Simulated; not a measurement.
# O10Sr2CsTa3, revPBE: a self-consistent calculation at fixed positions

Program: an electronic-structure code (development build), plane waves with its own PAW datasets. The cell is strained, with displaced atoms. It was generated, and needn't be a real material.

## Input

Lengths are in Å, energies in eV and positions fractional. Keys for the starting density, mixing and convergence are left out.

```yaml
crystal:
  lattice:
    - [3.96866363, 0.00025815, -3.266e-05]
    - [0.00025815, 3.96848892, 0.00018605]
    - [-0.00013012, 0.00074132, 15.81482453]
  atoms:
    - { symbol: O, position: [0.98965546, 0.49868583, 0.25665927] }
    - { symbol: O, position: [0.48641123, 0.02061265, 0.25767205] }
    - { symbol: O, position: [0.98422282, 0.51281589, 0.73939774] }
    - { symbol: O, position: [0.50015387, 0.01491151, 0.73926939] }
    - { symbol: Sr, position: [0.5019148, 0.51197042, 0.14173816] }
    - { symbol: Sr, position: [0.50332323, 0.518913, 0.85780681] }
    - { symbol: O, position: [0.01719812, 0.00792162, 0.39452236] }
    - { symbol: O, position: [0.97729312, 0.99377678, 0.60661209] }
    - { symbol: Cs, position: [0.47983866, 0.51002629, 0.50588705] }
    - { symbol: Ta, position: [0.02712089, 0.00372598, 0.28926247] }
    - { symbol: Ta, position: [0.00917516, 0.99338853, 0.71663013] }
    - { symbol: O, position: [0.03267748, 0.9871774, 0.12870172] }
    - { symbol: O, position: [0.01462224, 0.01962911, 0.87433227] }
    - { symbol: O, position: [0.98989092, 0.49402977, 0.00255253] }
    - { symbol: O, position: [0.50241343, 0.99232525, 0.99821214] }
    - { symbol: Ta, position: [0.01281695, 0.9787311, 0.99959929] }
kpoints:
  mp_grid: { grid: [5, 5, 2], shift: [0.0, 0.0, 0.5] }
magnetization:
  spin_polarized: false
scf:
  occupations: { method: fermi_dirac }
  lower_state_search: "off"
hamiltonian:
  pseudopotentials: { kind: paw }
  xc: revpbe
basis:
  ecutwfc: 420
```

## Result

- Free energy: -48307.2362 eV per cell, -3019.2023 eV per atom (its zero depends on the PAW datasets)
- Energy extrapolated to zero smearing: -48307.2362 eV per cell
- Valence electrons: 128
- k-points at the start of the run: 25
- Spin: not polarised

Electrons near each atom are the smooth valence density's integral over a sphere (radii in Å: O 0.95, Sr 1.40, Cs 1.40, Ta 1.40). The spheres may overlap, only waves up to 11 Å⁻¹ are summed, and the values aren't ionic charges.

| Atom | Electrons |
|---|---|
| O 1 | 5.75 |
| O 2 | 5.78 |
| O 3 | 5.78 |
| O 4 | 5.78 |
| Sr 5 | 8.01 |
| Sr 6 | 8.01 |
| O 7 | 5.90 |
| O 8 | 5.79 |
| Cs 9 | 6.71 |
| Ta 10 | 12.33 |
| Ta 11 | 12.09 |
| O 12 | 5.68 |
| O 13 | 5.71 |
| O 14 | 5.81 |
| O 15 | 5.81 |
| Ta 16 | 11.91 |

Long-wave Fourier components of the smooth valence density, as the integral over the cell of the density times exp(-iG·r), in electrons:

| h k l | d, Å | Re | Im |
|---|---|---|---|
| 0 0 1 | 15.815 | 19.9 | 0.35 |
| 0 0 2 | 7.907 | -14.4 | -0.38 |
| 0 0 3 | 5.272 | 14.4 | 0.26 |
| 1 0 0 | 3.969 | 28.6 | -3.52 |
| 0 1 0 | 3.969 | 28.8 | 1.76 |
| 0 0 4 | 3.954 | 22.7 | -0.10 |
| 1 0 -1 | 3.849 | 3.26 | -0.21 |
| 1 0 1 | 3.849 | -2.26 | -0.55 |
| 0 1 1 | 3.849 | -0.51 | 1.57 |
| 0 1 -1 | 3.849 | 1.34 | 1.44 |
| 1 0 -2 | 3.547 | -6.52 | -0.09 |
| 0 1 2 | 3.547 | -4.02 | 2.85 |
| 1 0 2 | 3.547 | -4.33 | 1.04 |
| 0 1 -2 | 3.547 | -7.02 | 0.51 |

This state isn't known to be the ground state.
